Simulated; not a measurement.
# Si2Hf2Ca2, HSE06: a self-consistent calculation at fixed positions

Program: an electronic-structure code (development build), plane waves with its own PAW datasets. The cell is a known structure type with other elements put in, then strained and with its atoms displaced. It was generated, and needn't be a real material.

## Input

Lengths are in Å, energies in eV and positions fractional. Keys for the starting density, mixing and convergence are left out.

```yaml
crystal:
  lattice:
    - [4.346027, 0.00085, 0.000469]
    - [0.00085, 4.346665, -0.000283]
    - [0.000785, -0.000474, 7.266632]
  atoms:
    - { symbol: Si, position: [0.251996, 0.244601, 0.732257] }
    - { symbol: Si, position: [0.74463, 0.748091, 0.269826] }
    - { symbol: Hf, position: [0.745318, 0.252827, 0.504631] }
    - { symbol: Hf, position: [0.259259, 0.748796, 0.500013] }
    - { symbol: Ca, position: [0.259809, 0.251111, 0.170117] }
    - { symbol: Ca, position: [0.745705, 0.754289, 0.82825] }
kpoints:
  mp_grid: { grid: [3, 3, 2], shift: [0, 0, 0] }
magnetization:
  spin_polarized: false
scf:
  occupations: { method: fermi_dirac }
hamiltonian:
  pseudopotentials: { kind: paw }
  xc: hse06
basis:
  ecutwfc: 420
```

## Result

The hybrid ran on the mesh above. Its free energy and density were then corrected to a 4×4×3 mesh, by adding the change that a PBE run showed between the two meshes.

- Free energy: -36353.2067 eV per cell, -6058.8678 eV per atom (its zero depends on the PAW datasets)
- Valence electrons: 80
- k-points at the start of the run: 10
- Spin: not polarised

Electrons near each atom are the smooth valence density's integral over a sphere (radii in Å: Si 1.40, Hf 1.40, Ca 1.40). The spheres may overlap, only waves up to 11 Å⁻¹ are summed, and the values aren't ionic charges.

| Atom | Electrons |
|---|---|
| Si 1 | 3.46 |
| Si 2 | 3.44 |
| Hf 3 | 24.09 |
| Hf 4 | 24.09 |
| Ca 5 | 8.48 |
| Ca 6 | 8.50 |

Long-wave Fourier components of the smooth valence density, as its integral over the cell times exp(-iG·r), in electrons:

| h k l | d, Å | Re | Im |
|---|---|---|---|
| 0 0 1 | 7.267 | -40.5 | 0.75 |
| 0 1 0 | 4.347 | -0.34 | 0.01 |
| 1 0 0 | 4.346 | -2.62 | 0.04 |
| 0 1 -1 | 3.731 | 7.94 | -0.37 |
| 1 0 1 | 3.730 | -7.05 | 0.13 |
| 0 1 1 | 3.730 | -6.82 | 0.18 |
| 1 0 -1 | 3.729 | 10.0 | -0.32 |
| 0 0 2 | 3.633 | 28.3 | -1.17 |
| 1 1 0 | 3.074 | 21.3 | -0.39 |
| 1 -1 0 | 3.073 | -21.3 | 0.29 |
| 1 1 1 | 2.831 | -37.8 | 1.28 |
| 1 1 -1 | 2.831 | -38.4 | 0.39 |
| 1 -1 1 | 2.830 | 37.6 | -0.77 |
| 1 -1 -1 | 2.830 | 38.5 | 0.14 |

This state isn't known to be the ground state.
